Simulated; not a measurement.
# La2SbCoAs2, HSE06: a self-consistent calculation at fixed positions

Program: an electronic-structure code (development build), plane waves with its own PAW datasets. The cell is a crystal's, with a point defect. It was generated, and needn't be a real material.

## Input

Lengths are in Å, energies in eV and positions fractional. Keys for the starting density, mixing and convergence are left out.

```yaml
crystal:
  lattice:
    - [4.096086, -0.061581, 0.033559]
    - [-0.061581, 4.034, -0.067481]
    - [0.068403, -0.137546, 8.586497]
  atoms:
    - { symbol: La, position: [0.948414, 0.57816, 0.300783] }
    - { symbol: La, position: [0.488472, 0.03268, 0.702064] }
    - { symbol: Sb, position: [0.972582, 0.041477, 0.019638] }
    - { symbol: Co, position: [0.486425, 0.531483, 0.003015] }
    - { symbol: As, position: [0.049541, 0.473118, 0.666273] }
    - { symbol: As, position: [0.533257, 0.125088, 0.364991] }
kpoints:
  mp_grid: { grid: [3, 3, 1], shift: [0, 0, 0] }
magnetization:
  spin_polarized: false
scf:
  occupations: { method: gaussian, width: 0.0721 }
hamiltonian:
  pseudopotentials: { kind: paw }
  xc: hse06
basis:
  ecutwfc: 420
```

## Result

The hybrid ran on the mesh above. Its free energy and density were then corrected to a 5×5×2 mesh, by adding the change that a PBE run showed between the two meshes.

- Free energy: -33838.2287 eV per cell, -5639.7048 eV per atom (its zero depends on the PAW datasets)
- Valence electrons: 84
- k-points at the start of the run: 5
- Spin: not polarised

Electrons near each atom are the smooth valence density's integral over a sphere (radii in Å: La 1.40, Sb 1.40, Co 1.39, As 1.40). The spheres may overlap, only waves up to 11 Å⁻¹ are summed, and the values aren't ionic charges.

| Atom | Electrons |
|---|---|
| La 1 | 8.39 |
| La 2 | 8.36 |
| Sb 3 | 13.12 |
| Co 4 | 16.19 |
| As 5 | 14.23 |
| As 6 | 14.29 |

Long-wave Fourier components of the smooth valence density, as its integral over the cell times exp(-iG·r), in electrons:

| h k l | d, Å | Re | Im |
|---|---|---|---|
| 0 0 1 | 8.582 | 7.70 | -0.34 |
| 0 0 2 | 4.291 | 7.33 | -1.62 |
| 1 0 0 | 4.094 | -4.10 | 1.04 |
| 0 1 0 | 4.031 | -6.22 | -8.87 |
| 1 0 1 | 3.718 | 5.37 | 7.10 |
| 0 1 -1 | 3.695 | -2.22 | 13.1 |
| 1 0 -1 | 3.673 | -8.76 | -6.41 |
| 0 1 1 | 3.604 | -4.69 | -1.37 |
| 0 1 -2 | 2.987 | -3.98 | -8.58 |
| 1 0 2 | 2.985 | -12.7 | -14.3 |
| 1 0 -2 | 2.940 | -2.01 | 16.1 |
| 1 -1 0 | 2.916 | -3.47 | 2.48 |
| 0 1 2 | 2.892 | 3.08 | 10.9 |
| 0 0 3 | 2.861 | 44.0 | -9.43 |

This state isn't known to be the ground state.
